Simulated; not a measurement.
# Rh3Pa, a composed functional: a self-consistent calculation at fixed positions

Program: an electronic-structure code (development build), plane waves with its own PAW datasets. The cell is strained, with displaced atoms. It was generated, and needn't be a real material.

## Input

Lengths are in Å, energies in eV and positions fractional. Keys for the starting density, mixing and convergence are left out.

```yaml
crystal:
  lattice:
    - [4.163235, 0.01183, 0.007114]
    - [0.01183, 4.096505, 0.029622]
    - [0.007114, 0.029622, 4.0666]
  atoms:
    - { symbol: Rh, position: [0.04415, 0.507137, 0.538433] }
    - { symbol: Rh, position: [0.492017, 0.004521, 0.499052] }
    - { symbol: Rh, position: [0.493791, 0.509648, 0.008534] }
    - { symbol: Pa, position: [0.996389, 0.015965, 0.009273] }
kpoints:
  mp_grid: { grid: [4, 5, 5], shift: [0.5, 0.0, 0.0] }
magnetization:
  spin_polarized: false
scf:
  occupations: { method: fermi_dirac }
  lower_state_search: "off"
hamiltonian:
  pseudopotentials: { kind: paw }
  xc:
    exchange: { pbe: { weight: 1.0, kappa: 0.528, mu: 0.1964 } }
    correlation: pbe
basis:
  ecutwfc: 420
```

## Result

- Free energy: -32729.5847 eV per cell, -8182.3962 eV per atom (its zero depends on the PAW datasets)
- Energy extrapolated to zero smearing: -32729.5204 eV per cell
- Valence electrons: 64
- k-points at the start of the run: 50
- Spin: not polarised

Electrons near each atom are the smooth valence density's integral over a sphere (radii in Å: Rh 1.40, Pa 1.40). The spheres may overlap, only waves up to 11 Å⁻¹ are summed, and the values aren't ionic charges.

| Atom | Electrons |
|---|---|
| Rh 1 | 16.35 |
| Rh 2 | 16.31 |
| Rh 3 | 16.31 |
| Pa 4 | 9.86 |

Long-wave Fourier components of the smooth valence density, as its integral over the cell times exp(-iG·r), in electrons:

| h k l | d, Å | Re | Im |
|---|---|---|---|
| 1 0 0 | 4.163 | -6.32 | -4.64 |
| 0 1 0 | 4.096 | -5.86 | 0.27 |
| 0 0 1 | 4.066 | -5.51 | 1.94 |
| 1 1 0 | 2.928 | -5.51 | 2.49 |
| 1 0 1 | 2.914 | -4.67 | 5.76 |
| 1 -1 0 | 2.912 | -5.80 | 3.15 |
| 0 1 1 | 2.907 | -6.43 | -2.23 |
| 1 0 -1 | 2.904 | -6.00 | 0.18 |
| 0 1 -1 | 2.865 | -6.21 | 2.26 |
| 1 1 1 | 2.391 | 26.8 | -5.30 |
| 1 -1 -1 | 2.376 | 27.8 | 2.47 |
| 1 1 -1 | 2.362 | 27.7 | -0.32 |
| 1 -1 1 | 2.358 | 26.7 | -2.54 |
| 2 0 0 | 2.082 | 21.9 | -2.40 |

This state isn't known to be the ground state.
